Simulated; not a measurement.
# H2Al2Sr, r2SCAN: a self-consistent calculation at fixed positions

Program: an electronic-structure code (development build), plane waves with its own PAW datasets. The cell is strained, with displaced atoms. It was generated, and needn't be a real material.

## Input

Lengths are in Å, energies in eV and positions fractional. Keys for the starting density, mixing and convergence are left out.

```yaml
crystal:
  lattice:
    - [2.280575, 3.968599, -0.013387]
    - [-2.351284, 4.009423, -0.037922]
    - [0.025598, -0.030907, 4.800793]
  atoms:
    - { symbol: H, position: [0.327694, 0.357275, 0.067809] }
    - { symbol: H, position: [0.686965, 0.654504, 0.904961] }
    - { symbol: Al, position: [0.309585, 0.337202, 0.45748] }
    - { symbol: Al, position: [0.71276, 0.620998, 0.551177] }
    - { symbol: Sr, position: [0.012876, 0.007078, 0.981721] }
kpoints:
  mp_grid: { grid: [5, 5, 4], shift: [0.5, 0.5, 0.5] }
magnetization:
  spin_polarized: false
scf:
  occupations: { method: fermi_dirac, width: 0.0521 }
  lower_state_search: "off"
hamiltonian:
  pseudopotentials: { kind: paw }
  xc: r2scan
basis:
  ecutwfc: 500
```

## Result

- Free energy: -4669.2256 eV per cell, -933.8451 eV per atom (its zero depends on the PAW datasets)
- Energy extrapolated to zero smearing: -4669.2236 eV per cell
- Valence electrons: 18
- k-points at the start of the run: 50
- Spin: not polarised

Electrons near each atom are the smooth valence density's integral over a sphere (radii in Å: H 0.66, Al 1.40, Sr 1.40). The spheres may overlap, only waves up to 11 Å⁻¹ are summed, and the values aren't ionic charges.

| Atom | Electrons |
|---|---|
| H 1 | 0.64 |
| H 2 | 0.68 |
| Al 3 | 2.08 |
| Al 4 | 2.18 |
| Sr 5 | 7.98 |

Long-wave Fourier components of the smooth valence density, as its integral over the cell times exp(-iG·r), in electrons:

| h k l | d, Å | Re | Im |
|---|---|---|---|
| 0 0 1 | 4.800 | 5.24 | 1.03 |
| 0 1 0 | 4.036 | 3.58 | -0.43 |
| 1 1 0 | 3.988 | 3.90 | -0.78 |
| 1 0 0 | 3.975 | 4.60 | -0.40 |
| 0 1 -1 | 3.113 | 5.51 | -0.56 |
| 1 1 -1 | 3.087 | 3.67 | -0.89 |
| 0 1 1 | 3.066 | 3.74 | 0.29 |
| 1 0 1 | 3.066 | 3.44 | 0.11 |
| 1 0 -1 | 3.058 | 5.31 | -0.95 |
| 1 1 1 | 3.049 | 5.54 | -0.01 |
| 0 0 2 | 2.400 | 4.22 | 0.85 |
| 1 2 0 | 2.324 | 4.24 | -0.67 |
| 1 -1 0 | 2.316 | 4.15 | -0.10 |
| 2 1 0 | 2.289 | 3.98 | -0.78 |

This state isn't known to be the ground state.
